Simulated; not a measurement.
# F6FeNb, r2SCAN: a self-consistent calculation at fixed positions

Program: an electronic-structure code (development build), plane waves with its own PAW datasets. The cell is strained, with displaced atoms. It was generated, and needn't be a real material.

## Input

Lengths are in Å, energies in eV and positions fractional. Keys for the starting density, mixing and convergence are left out.

```yaml
crystal:
  lattice:
    - [5.48077, 0.07697, -0.035439]
    - [-2.673727, 4.856205, -0.022143]
    - [-2.748835, 1.553243, 4.669517]
  atoms:
    - { symbol: F, position: [0.330051, 0.249331, 0.246167] }
    - { symbol: F, position: [0.739522, 0.834977, 0.253875] }
    - { symbol: F, position: [0.175304, 0.638657, 0.284494] }
    - { symbol: F, position: [0.63221, 0.728346, 0.732608] }
    - { symbol: F, position: [0.285735, 0.183585, 0.752363] }
    - { symbol: F, position: [0.827608, 0.355074, 0.745023] }
    - { symbol: Fe, position: [0.996595, 0.995424, 0.00031] }
    - { symbol: Nb, position: [0.489933, 0.507364, 0.488091] }
kpoints:
  mp_grid: { grid: [4, 4, 4], shift: [0.0, 0.5, 0.5] }
magnetization:
  spin_polarized: true
scf:
  occupations: { method: cold, width: 0.0608 }
hamiltonian:
  pseudopotentials: { kind: paw }
  xc: r2scan
basis:
  ecutwfc: 500
```

## Result

- Free energy: -13913.4542 eV per cell, -1739.1818 eV per atom (its zero depends on the PAW datasets)
- Energy extrapolated to zero smearing: -13913.4542 eV per cell
- Valence electrons: 71
- k-points at the start of the run: 32
- Spin: collinear
- Total spin moment of the cell: about 3.0 μB

Electrons near each atom are the smooth valence density's integral over a sphere (radii in Å: F 0.96, Fe 1.40, Nb 1.40). The spheres may overlap, only waves up to 11 Å⁻¹ are summed, and the values aren't ionic charges. The spin moments are the program's own, from other spheres that don't overlap.

| Atom | Electrons | Spin moment, μB |
|---|---|---|
| F 1 | 6.76 | 0.02 |
| F 2 | 6.76 | 0.01 |
| F 3 | 6.83 | 0.03 |
| F 4 | 6.79 | -0.01 |
| F 5 | 6.76 | 0.00 |
| F 6 | 6.76 | 0.03 |
| Fe 7 | 15.00 | 3.41 |
| Nb 8 | 12.07 | -0.37 |

Long-wave Fourier components of the smooth valence density, as its integral over the cell times exp(-iG·r), in electrons:

| h k l | d, Å | Re | Im |
|---|---|---|---|
| 0 0 1 | 4.664 | 1.97 | -0.55 |
| 0 1 0 | 4.642 | 1.17 | 0.17 |
| 1 0 0 | 4.545 | 0.81 | -1.05 |
| 1 -1 -1 | 4.481 | 1.98 | -0.48 |
| 1 0 -1 | 4.016 | 29.3 | 2.30 |
| 0 1 1 | 3.979 | 30.1 | -2.77 |
| 1 -1 0 | 3.910 | 29.3 | 1.45 |
| 0 1 -1 | 2.868 | 11.0 | -0.85 |
| 1 1 0 | 2.837 | 3.43 | 0.53 |
| 1 -1 -2 | 2.816 | 9.41 | 2.03 |
| 1 0 1 | 2.809 | 9.43 | -0.47 |
| 1 -2 -1 | 2.769 | 4.53 | 0.90 |
| 2 -1 -1 | 2.739 | 4.14 | 1.31 |
| 1 1 -1 | 2.447 | -13.1 | -0.46 |

This state isn't known to be the ground state.
